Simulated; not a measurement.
# Pb2Au4, r2SCAN: a self-consistent calculation at fixed positions

Program: an electronic-structure code (development build), plane waves with its own PAW datasets. The cell matches entry 1510457 of the Crystallography Open Database, at 1.016 times its volume per atom.

## Input

Lengths are in Å, energies in eV and positions fractional. Keys for the starting density, mixing and convergence are left out.

```yaml
crystal:
  lattice:
    - [0.0, 3.98429912, 3.98429912]
    - [3.98429912, 0.0, 3.98429912]
    - [3.98429912, 3.98429912, 0.0]
  atoms:
    - { symbol: Pb, position: [0.0, 0.0, 0.0] }
    - { symbol: Pb, position: [0.25, 0.25, 0.25] }
    - { symbol: Au, position: [0.625, 0.625, 0.625] }
    - { symbol: Au, position: [0.125, 0.625, 0.625] }
    - { symbol: Au, position: [0.625, 0.625, 0.125] }
    - { symbol: Au, position: [0.625, 0.125, 0.625] }
kpoints:
  mp_grid: { grid: [4, 4, 4], shift: [0.0, 0.0, 0.0] }
magnetization:
  spin_polarized: false
scf:
  occupations: { method: fermi_dirac }
  lower_state_search: "off"
hamiltonian:
  pseudopotentials: { kind: paw }
  xc: r2scan
basis:
  ecutwfc: 500
```

## Result

- Free energy: -76495.9946 eV per cell, -12749.3324 eV per atom (its zero depends on the PAW datasets)
- Energy extrapolated to zero smearing: -76495.9627 eV per cell
- Valence electrons: 104
- k-points at the start of the run: 8
- Spin: not polarised

Electrons near each atom are the smooth valence density's integral over a sphere (radii in Å: Pb 1.40, Au 1.40). The spheres may overlap, only waves up to 11 Å⁻¹ are summed, and the values aren't ionic charges.

| Atom | Electrons |
|---|---|
| Pb 1 | 11.94 |
| Pb 2 | 11.94 |
| Au 3 | 17.89 |
| Au 4 | 17.89 |
| Au 5 | 17.89 |
| Au 6 | 17.89 |

Long-wave Fourier components of the smooth valence density, as its integral over the cell times exp(-iG·r), in electrons:

| h k l | d, Å | Re | Im |
|---|---|---|---|
| 0 0 1 | 4.601 | -11.3 | 11.3 |
| 0 1 0 | 4.601 | -11.3 | 11.3 |
| 1 0 0 | 4.601 | -11.3 | 11.3 |
| 1 1 1 | 4.601 | -11.3 | -11.3 |
| 0 1 -1 | 2.817 | 13.9 | 0.00 |
| 1 0 -1 | 2.817 | 13.9 | 0.00 |
| 1 1 2 | 2.817 | 13.9 | 0.00 |
| 1 2 1 | 2.817 | 13.9 | 0.00 |
| 1 -1 0 | 2.817 | 13.9 | 0.00 |
| 2 1 1 | 2.817 | 13.9 | 0.00 |
| 0 1 2 | 2.403 | 18.8 | 18.8 |
| 0 2 1 | 2.403 | 18.8 | 18.8 |
| 1 0 2 | 2.403 | 18.8 | 18.8 |
| 1 1 -1 | 2.403 | 18.8 | -18.8 |

This state isn't known to be the ground state.
